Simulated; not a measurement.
# F2NaTl, PBE: a self-consistent calculation at fixed positions

Program: an electronic-structure code (development build), plane waves with its own PAW datasets. The cell is a known structure type with other elements put in, then strained and with its atoms displaced. It was generated, and needn't be a real material.

## Input

Lengths are in Å, energies in eV and positions fractional. Keys for the starting density, mixing and convergence are left out.

```yaml
crystal:
  lattice:
    - [1.639427, 2.954487, -0.026872]
    - [-1.759824, 3.023999, -0.170281]
    - [0.275579, -2.179708, 5.988593]
  atoms:
    - { symbol: F, position: [0.220383, 0.254747, 0.745594] }
    - { symbol: F, position: [0.772072, 0.690103, 0.264557] }
    - { symbol: Na, position: [0.522892, 0.479468, 0.495784] }
    - { symbol: Tl, position: [0.994315, 0.974543, 0.977402] }
kpoints:
  mp_grid: { grid: [6, 6, 3], shift: [0.5, 0.0, 0.5] }
magnetization:
  spin_polarized: false
scf:
  occupations: { method: fermi_dirac }
  lower_state_search: "off"
hamiltonian:
  pseudopotentials: { kind: paw }
  xc: pbe
basis:
  ecutwfc: 420
```

## Result

- Free energy: -14549.3279 eV per cell, -3637.3320 eV per atom (its zero depends on the PAW datasets)
- Energy extrapolated to zero smearing: -14549.3279 eV per cell
- Valence electrons: 36
- k-points at the start of the run: 54
- Spin: not polarised

Electrons near each atom are the smooth valence density's integral over a sphere (radii in Å: F 0.96, Na 1.40, Tl 1.40). The spheres may overlap, only waves up to 11 Å⁻¹ are summed, and the values aren't ionic charges.

| Atom | Electrons |
|---|---|
| F 1 | 6.73 |
| F 2 | 6.70 |
| Na 3 | 8.31 |
| Tl 4 | 11.33 |

Long-wave Fourier components of the smooth valence density, as its integral over the cell times exp(-iG·r), in electrons:

| h k l | d, Å | Re | Im |
|---|---|---|---|
| 0 0 1 | 5.899 | 1.82 | 1.28 |
| 1 1 -1 | 2.972 | 1.32 | 0.88 |
| 0 0 2 | 2.950 | 2.32 | 2.96 |
| 0 1 -1 | 2.928 | 3.02 | -1.36 |
| 0 1 0 | 2.904 | -2.03 | -0.12 |
| 1 0 0 | 2.881 | 1.92 | 1.24 |
| 1 1 0 | 2.775 | 2.34 | -0.93 |
| 1 0 -1 | 2.726 | 2.13 | -2.32 |
| 1 1 -2 | 2.548 | 21.4 | 1.61 |
| 1 0 1 | 2.470 | 21.0 | 0.19 |
| 0 1 -2 | 2.410 | 2.23 | -0.40 |
| 0 1 1 | 2.370 | 20.1 | 3.79 |
| 1 1 1 | 2.214 | -1.16 | 1.50 |
| 1 0 -2 | 2.203 | -1.51 | -0.03 |

This state isn't known to be the ground state.
